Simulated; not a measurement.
# PbGeS4Li2, PBE: a self-consistent calculation at fixed positions

Program: an electronic-structure code (development build), plane waves with its own PAW datasets. The cell is strained, with displaced atoms. It was generated, and needn't be a real material.

## Input

Lengths are in Å, energies in eV and positions fractional. Keys for the starting density, mixing and convergence are left out.

```yaml
crystal:
  lattice:
    - [-3.218251, 3.197442, 3.902964]
    - [3.197854, -3.101053, 3.804808]
    - [3.288729, 3.171532, -3.821951]
  atoms:
    - { symbol: Pb, position: [0.001663, 0.974337, 0.99642] }
    - { symbol: Ge, position: [0.515069, 0.518162, 0.014539] }
    - { symbol: S, position: [0.455008, 0.447135, 0.587685] }
    - { symbol: S, position: [0.528673, 0.134535, 0.98563] }
    - { symbol: S, position: [0.8687, 0.871812, 0.4154] }
    - { symbol: S, position: [0.136287, 0.540777, 0.987701] }
    - { symbol: Li, position: [0.747007, 0.243478, 0.504088] }
    - { symbol: Li, position: [0.23206, 0.760037, 0.494489] }
kpoints:
  mp_grid: { grid: [4, 4, 4], shift: [0.0, 0.0, 0.0] }
magnetization:
  spin_polarized: false
scf:
  occupations: { method: gaussian, width: 0.2863 }
  lower_state_search: "off"
hamiltonian:
  pseudopotentials: { kind: paw }
  xc: pbe
basis:
  ecutwfc: 420
```

## Result

- Free energy: -20225.2954 eV per cell, -2528.1619 eV per atom (its zero depends on the PAW datasets)
- Energy extrapolated to zero smearing: -20225.2954 eV per cell
- Valence electrons: 58
- k-points at the start of the run: 36
- Spin: not polarised

Electrons near each atom are the smooth valence density's integral over a sphere (radii in Å: Pb 1.40, Ge 1.40, S 1.32, Li 1.40). The spheres may overlap, only waves up to 11 Å⁻¹ are summed, and the values aren't ionic charges.

| Atom | Electrons |
|---|---|
| Pb 1 | 11.83 |
| Ge 2 | 13.40 |
| S 3 | 5.36 |
| S 4 | 5.39 |
| S 5 | 5.42 |
| S 6 | 5.40 |
| Li 7 | 2.97 |
| Li 8 | 2.94 |

Long-wave Fourier components of the smooth valence density, as its integral over the cell times exp(-iG·r), in electrons:

| h k l | d, Å | Re | Im |
|---|---|---|---|
| 1 0 -1 | 4.976 | -4.16 | -0.68 |
| 1 0 0 | 4.970 | -3.62 | 0.47 |
| 0 1 0 | 4.948 | -3.46 | 2.56 |
| 0 1 -1 | 4.848 | -4.64 | 1.83 |
| 0 0 1 | 4.594 | 18.3 | -0.03 |
| 1 -1 0 | 4.494 | 18.5 | -2.21 |
| 1 1 -1 | 3.853 | 9.44 | -0.21 |
| 1 -1 -1 | 3.243 | 11.4 | 0.10 |
| 1 -1 1 | 3.183 | 11.8 | -1.99 |
| 1 1 0 | 2.973 | 19.8 | 8.11 |
| 2 0 -1 | 2.957 | 20.0 | -9.11 |
| 1 1 -2 | 2.932 | 20.5 | 9.42 |
| 0 2 -1 | 2.894 | 19.3 | -7.68 |
| 0 1 1 | 2.733 | -1.20 | -0.85 |

This state isn't known to be the ground state.
